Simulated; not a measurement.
# Ni2MnSn, revPBE: a self-consistent calculation at fixed positions

Program: an electronic-structure code (development build), plane waves with its own PAW datasets. The cell is a known structure type with other elements put in, at an estimated volume, with no exact symmetry. It was generated, and needn't be a real material.

## Input

Lengths are in Å, energies in eV and positions fractional. Keys for the starting density, mixing and convergence are left out.

```yaml
crystal:
  lattice:
    - [-0.005191, 2.937667, 3.001476]
    - [2.999305, -0.001551, 2.997836]
    - [2.996697, 2.931419, 0.001057]
  atoms:
    - { symbol: Ni, position: [0.265844, 0.207189, 0.272022], spin: 1.18, spin_axis: [-0.95937, -0.26708, -0.09097] }
    - { symbol: Ni, position: [0.741413, 0.782776, 0.765154], spin: 1.18, spin_axis: [0.17534, 0.64753, -0.7416] }
    - { symbol: Mn, position: [0.98419, 0.980876, 0.978654], spin: 2.67, spin_axis: [0.95358, -0.02217, 0.30034] }
    - { symbol: Sn, position: [0.500577, 0.469813, 0.498814] }
kpoints:
  mp_grid: { grid: [5, 5, 5], shift: [0.0, 0.0, 0.5] }
magnetization:
  noncollinear: true
  spin_orbit: false
scf:
  occupations: { method: fermi_dirac }
hamiltonian:
  pseudopotentials: { kind: paw }
  xc: revpbe
basis:
  ecutwfc: 420
```

## Result

The moments were held by a constraint that the input above leaves out: spin_locking {"lock_directions": true}.

- Free energy: -21619.0909 eV per cell, -5404.7727 eV per atom (its zero depends on the PAW datasets)
- Energy extrapolated to zero smearing: -21619.0520 eV per cell
- Valence electrons: 65
- k-points at the start of the run: 125
- Spin: spinor wavefunctions
- Total spin moment of the cell: about (3.3, -0.1, 1.0) μB

Electrons near each atom are the smooth valence density's integral over a sphere (radii in Å: Ni 1.38, Mn 1.40, Sn 1.40). The spheres may overlap, only waves up to 11 Å⁻¹ are summed, and the values aren't ionic charges. The spin moments are the program's own, under a smooth weight round each atom that overlaps its neighbours', so an atom can show some of a neighbour's spin and they needn't add up to the total.

| Atom | Electrons | Spin moment (x, y, z), μB |
|---|---|---|
| Ni 1 | 17.99 | 0.04, 0.00, 0.01 |
| Ni 2 | 18.07 | 0.05, 0.00, 0.01 |
| Mn 3 | 14.58 | 3.04, -0.07, 0.96 |
| Sn 4 | 12.71 | -0.02, 0.00, -0.01 |

Long-wave Fourier components of the smooth valence density, as its integral over the cell times exp(-iG·r), in electrons:

| h k l | d, Å | Re | Im |
|---|---|---|---|
| 1 0 0 | 3.444 | -0.17 | 1.20 |
| 0 1 0 | 3.439 | 9.06 | -0.16 |
| 1 1 1 | 3.436 | -2.42 | 2.59 |
| 0 0 1 | 3.435 | 1.40 | 1.51 |
| 0 1 1 | 3.001 | -8.51 | 6.55 |
| 1 1 0 | 2.999 | -8.80 | 3.57 |
| 1 0 1 | 2.935 | -8.65 | 6.19 |
| 1 0 -1 | 2.122 | 35.4 | 1.72 |
| 1 2 1 | 2.120 | 32.6 | 4.14 |
| 1 -1 0 | 2.101 | 34.0 | -2.35 |
| 2 1 1 | 2.099 | 34.0 | 1.63 |
| 0 1 -1 | 2.096 | 34.1 | 3.99 |
| 1 1 2 | 2.095 | 33.4 | -0.06 |
| 1 -1 -1 | 1.808 | 7.77 | 0.21 |
